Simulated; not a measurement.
# Pt6Lu2, r2SCAN with spin-orbit coupling: a self-consistent calculation at fixed positions

Program: an electronic-structure code (development build), plane waves with its own PAW datasets. The cell is strained, with displaced atoms. It was generated, and needn't be a real material.

## Input

Lengths are in Å, energies in eV and positions fractional. Keys for the starting density, mixing and convergence are left out.

```yaml
crystal:
  lattice:
    - [4.10285, 0.029624, -4.109701]
    - [0.0083, 4.04443, -0.021325]
    - [4.092798, -0.013025, 4.09965]
  atoms:
    - { symbol: Pt, position: [0.246897, 0.490262, 0.741812] }
    - { symbol: Pt, position: [0.743467, 0.500209, 0.250608] }
    - { symbol: Pt, position: [0.003442, 0.002855, 0.495826] }
    - { symbol: Pt, position: [0.498114, 0.013861, 0.998146] }
    - { symbol: Pt, position: [0.241201, 0.491966, 0.247299] }
    - { symbol: Pt, position: [0.747053, 0.504234, 0.759362] }
    - { symbol: Lu, position: [0.002485, 0.995823, 0.996364] }
    - { symbol: Lu, position: [0.50227, 0.997383, 0.50573] }
kpoints:
  mp_grid: { grid: [3, 5, 3], shift: [0.0, 0.0, 0.0] }
magnetization:
  noncollinear: true
  spin_orbit: true
scf:
  occupations: { method: fermi_dirac }
hamiltonian:
  pseudopotentials: { kind: paw_fr }
  xc: r2scan
basis:
  ecutwfc: 500
```

## Result

- Free energy: -104518.0590 eV per cell, -13064.7574 eV per atom (its zero depends on the PAW datasets)
- Energy extrapolated to zero smearing: -104517.9872 eV per cell
- Valence electrons: 158
- k-points at the start of the run: 23
- Spin: spinor wavefunctions, with every site's spin moment under 0.01 μB

Electrons near each atom are the smooth valence density's integral over a sphere (radii in Å: Pt 1.40, Lu 1.40). The spheres may overlap, only waves up to 11 Å⁻¹ are summed, and the values aren't ionic charges.

| Atom | Electrons |
|---|---|
| Pt 1 | 17.04 |
| Pt 2 | 17.02 |
| Pt 3 | 17.03 |
| Pt 4 | 17.04 |
| Pt 5 | 17.03 |
| Pt 6 | 17.03 |
| Lu 7 | 23.10 |
| Lu 8 | 23.09 |

Long-wave Fourier components of the smooth valence density, as its integral over the cell times exp(-iG·r), in electrons:

| h k l | d, Å | Re | Im |
|---|---|---|---|
| 1 0 0 | 5.807 | 0.24 | -0.54 |
| 0 0 1 | 5.793 | 0.33 | 1.03 |
| 1 0 -1 | 4.104 | 12.7 | 1.71 |
| 1 0 1 | 4.098 | 12.7 | -0.22 |
| 0 1 0 | 4.044 | 12.8 | -1.69 |
| 1 1 0 | 3.335 | -1.82 | 0.47 |
| 0 1 -1 | 3.323 | -0.09 | -1.54 |
| 0 1 1 | 3.309 | -0.47 | 0.35 |
| 1 -1 0 | 3.303 | 1.53 | -1.41 |
| 2 0 0 | 2.904 | 12.7 | -4.04 |
| 0 0 2 | 2.896 | 12.7 | 0.23 |
| 1 1 -1 | 2.896 | 12.7 | 1.35 |
| 1 1 1 | 2.884 | 12.6 | -0.38 |
| 1 -1 1 | 2.873 | 12.7 | -3.23 |

This state isn't known to be the ground state.
